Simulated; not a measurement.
# YbNi2Ge2, HSE06: a self-consistent calculation at fixed positions

Program: an electronic-structure code (development build), plane waves with its own PAW datasets. The cell is strained, with displaced atoms. It was generated, and needn't be a real material.

## Input

Lengths are in Å, energies in eV and positions fractional. Keys for the starting density, mixing and convergence are left out.

```yaml
crystal:
  lattice:
    - [-0.069154, 4.061128, -0.005154]
    - [3.981315, -0.069154, 0.050819]
    - [1.894268, 2.002256, -4.613624]
  atoms:
    - { symbol: Yb, position: [0.990001, 0.994411, 0.993851] }
    - { symbol: Ni, position: [0.759828, 0.320193, 0.459483] }
    - { symbol: Ni, position: [0.249739, 0.669776, 0.52567] }
    - { symbol: Ge, position: [0.331432, 0.393283, 0.241059] }
    - { symbol: Ge, position: [0.585859, 0.597688, 0.773005] }
kpoints:
  mp_grid: { grid: [3, 3, 2], shift: [0, 0, 0] }
magnetization:
  spin_polarized: false
scf:
  occupations: { method: gaussian, width: 0.0806 }
hamiltonian:
  pseudopotentials: { kind: paw }
  xc: hse06
basis:
  ecutwfc: 420
```

## Result

The hybrid ran on the mesh above. Its free energy and density were then corrected to a 5×5×4 mesh, by adding the change that a PBE run showed between the two meshes.

- Free energy: -34061.9848 eV per cell, -6812.3970 eV per atom (its zero depends on the PAW datasets)
- Valence electrons: 88
- k-points at the start of the run: 10
- Spin: not polarised

Electrons near each atom are the smooth valence density's integral over a sphere (radii in Å: Yb 1.40, Ni 1.38, Ge 1.40). The spheres may overlap, only waves up to 11 Å⁻¹ are summed, and the values aren't ionic charges.

| Atom | Electrons |
|---|---|
| Yb 1 | 22.24 |
| Ni 2 | 18.16 |
| Ni 3 | 18.22 |
| Ge 4 | 13.80 |
| Ge 5 | 13.62 |

Long-wave Fourier components of the smooth valence density, as the integral over the cell of the density times exp(-iG·r), in electrons:

| h k l | d, Å | Re | Im |
|---|---|---|---|
| 0 0 1 | 4.635 | -8.75 | -0.78 |
| 1 0 1 | 3.721 | 7.09 | -1.68 |
| 1 0 0 | 3.716 | 4.81 | -2.75 |
| 0 1 0 | 3.691 | -12.5 | -0.27 |
| 0 1 1 | 3.622 | 11.5 | 2.18 |
| 1 -1 0 | 2.891 | 10.1 | 6.29 |
| 1 1 1 | 2.794 | 8.41 | 5.44 |
| 1 -1 1 | 2.476 | 38.4 | 1.45 |
| 0 1 -1 | 2.472 | 38.8 | 0.35 |
| 1 0 2 | 2.461 | 14.2 | 3.04 |
| 1 0 -1 | 2.457 | 19.0 | 4.10 |
| 1 -1 -1 | 2.431 | 36.9 | -3.02 |
| 1 1 0 | 2.411 | 37.4 | 2.02 |
| 0 1 2 | 2.410 | 23.9 | 0.74 |

This state isn't known to be the ground state. Spin polarisation was switched off, and a magnetic state may lie much lower.
